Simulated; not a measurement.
# CPr, Hartree-Fock: a self-consistent calculation at fixed positions

Program: an electronic-structure code (development build), plane waves with its own PAW datasets. The cell is a known structure type with other elements put in, at an estimated volume. It was generated, and needn't be a real material.

## Input

Lengths are in Å, energies in eV and positions fractional. Keys for the starting density, mixing and convergence are left out.

```yaml
crystal:
  lattice:
    - [3.31501117, 0.0, 0.0]
    - [0.0, 3.31501117, 0.0]
    - [0.0, 0.0, 3.31501117]
  atoms:
    - { symbol: C, position: [0.5, 0.5, 0.5], spin: 0.0 }
    - { symbol: Pr, position: [0.0, 0.0, 0.0], spin: 2.0 }
kpoints:
  mp_grid: { grid: [5, 5, 5], shift: [0, 0, 0] }
magnetization:
  spin_polarized: true
scf:
  occupations: { method: fermi_dirac }
hamiltonian:
  pseudopotentials: { kind: paw }
  xc: hf
basis:
  ecutwfc: 420
```

## Result

- Free energy: -7099.4622 eV per cell, -3549.7311 eV per atom (its zero depends on the PAW datasets)
- Energy extrapolated to zero smearing: -7099.4611 eV per cell
- Valence electrons: 17
- k-points at the start of the run: 10
- Spin: collinear
- Total spin moment of the cell: about 1.0 μB

Electrons near each atom are the smooth valence density's integral over a sphere (radii in Å: C 1.06, Pr 1.40). The spheres may overlap, only waves up to 11 Å⁻¹ are summed, and the values aren't ionic charges. The spin moments are the program's own, from other spheres that don't overlap.

| Atom | Electrons | Spin moment, μB |
|---|---|---|
| C 1 | 3.46 | -1.53 |
| Pr 2 | 10.31 | 2.22 |

Long-wave Fourier components of the smooth valence density, as its integral over the cell times exp(-iG·r), in electrons:

| h k l | d, Å | Re | Im |
|---|---|---|---|
| 0 0 1 | 3.315 | 3.55 | 0.00 |
| 0 1 0 | 3.315 | 3.54 | 0.00 |
| 1 0 0 | 3.315 | 3.55 | 0.00 |
| 0 1 1 | 2.344 | 5.20 | 0.00 |
| 0 1 -1 | 2.344 | 5.20 | 0.00 |
| 1 0 1 | 2.344 | 5.20 | 0.00 |
| 1 0 -1 | 2.344 | 5.20 | 0.00 |
| 1 1 0 | 2.344 | 5.22 | 0.00 |
| 1 -1 0 | 2.344 | 5.09 | 0.00 |
| 1 1 1 | 1.914 | 1.29 | 0.00 |
| 1 1 -1 | 1.914 | 1.29 | 0.00 |
| 1 -1 1 | 1.914 | 1.18 | 0.00 |
| 1 -1 -1 | 1.914 | 1.18 | 0.00 |
| 0 0 2 | 1.657 | 1.77 | 0.00 |

A later search on this cell and these settings reached a state 125 meV per atom lower, so the state above isn't the ground state. A hybrid can settle in a wrong state on a partly filled d or f shell, so these values are doubtful.
